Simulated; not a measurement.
# Cl8Se8, LDA: a self-consistent calculation at fixed positions

Program: an electronic-structure code (development build), plane waves with its own PAW datasets. The cell is a slab in vacuum. It was generated, and needn't be a real material.

## Input

Lengths are in Å, energies in eV and positions fractional. Keys for the starting density, mixing and convergence are left out.

```yaml
crystal:
  lattice:
    - [14.165256, 0.0, 0.0]
    - [0.031464, 4.961972, 0.0]
    - [0.0, 0.0, 23.24274781]
  atoms:
    - { symbol: Cl, position: [0.144968, 0.75725, 0.51599966] }
    - { symbol: Cl, position: [0.641291, 0.607242, 0.41463504] }
    - { symbol: Cl, position: [0.855714, 0.133488, 0.41098578] }
    - { symbol: Cl, position: [0.357529, 0.266411, 0.50267399] }
    - { symbol: Se, position: [0.146754, 0.019761, 0.43074722] }
    - { symbol: Se, position: [0.656183, 0.379472, 0.495083] }
    - { symbol: Se, position: [0.87118, 0.865561, 0.48234144] }
    - { symbol: Se, position: [0.365855, 0.560566, 0.4347385] }
    - { symbol: Se, position: [0.058154, 0.796583, 0.36570547] }
    - { symbol: Se, position: [0.563225, 0.573065, 0.54504349] }
    - { symbol: Se, position: [0.973767, 0.107536, 0.55894434] }
    - { symbol: Se, position: [0.458478, 0.285293, 0.37747378] }
    - { symbol: Cl, position: [0.155717, 0.337214, 0.63429453] }
    - { symbol: Cl, position: [0.670598, 0.87609, 0.58474673] }
    - { symbol: Cl, position: [0.861914, 0.385933, 0.5962762] }
    - { symbol: Cl, position: [0.361014, 0.843973, 0.63356907] }
kpoints:
  mp_grid: { grid: [2, 4, 1], shift: [0.5, 0.5, 0.0] }
magnetization:
  spin_polarized: false
scf:
  occupations: { method: fermi_dirac, width: 0.0538 }
  lower_state_search: "off"
hamiltonian:
  pseudopotentials: { kind: paw }
  xc: lda
efield:
  axis: 3
  dipole_correction: true
  amplitude: 0.134
basis:
  ecutwfc: 420
```

## Result

- Free energy: -51412.4340 eV per cell, -3213.2771 eV per atom (its zero depends on the PAW datasets)
- Energy extrapolated to zero smearing: -51412.2951 eV per cell
- Valence electrons: 184
- k-points at the start of the run: 4
- Spin: not polarised

Electrons near each atom are the smooth valence density's integral over a sphere (radii in Å: Cl 1.28, Se 1.40). The spheres may overlap, only waves up to 11 Å⁻¹ are summed, and the values aren't ionic charges.

| Atom | Electrons |
|---|---|
| Cl 1 | 6.02 |
| Cl 2 | 6.18 |
| Cl 3 | 6.19 |
| Cl 4 | 6.15 |
| Se 5 | 14.81 |
| Se 6 | 15.41 |
| Se 7 | 14.88 |
| Se 8 | 14.95 |
| Se 9 | 14.83 |
| Se 10 | 15.29 |
| Se 11 | 14.66 |
| Se 12 | 14.79 |
| Cl 13 | 5.88 |
| Cl 14 | 6.09 |
| Cl 15 | 6.07 |
| Cl 16 | 5.88 |

Long-wave Fourier components of the smooth valence density, as the integral over the cell of the density times exp(-iG·r), in electrons:

| h k l | d, Å | Re | Im |
|---|---|---|---|
| 0 0 1 | 23.243 | -159 | -16.5 |
| 1 0 0 | 14.165 | 1.99 | -0.68 |
| 1 0 1 | 12.096 | -10.0 | -3.23 |
| 1 0 -1 | 12.096 | 8.78 | -5.48 |
| 0 0 2 | 11.621 | 97.4 | 24.5 |
| 1 0 2 | 8.985 | 15.0 | 12.4 |
| 1 0 -2 | 8.985 | -19.7 | 18.4 |
| 0 0 3 | 7.748 | -31.1 | -20.4 |
| 2 0 0 | 7.082 | 22.5 | -5.52 |
| 1 0 3 | 6.797 | -17.3 | -18.7 |
| 1 0 -3 | 6.797 | 26.5 | -28.8 |
| 2 0 1 | 6.775 | -17.0 | -5.52 |
| 2 0 -1 | 6.775 | -16.1 | 14.8 |
| 2 0 2 | 6.048 | 0.73 | 6.24 |

This state isn't known to be the ground state.
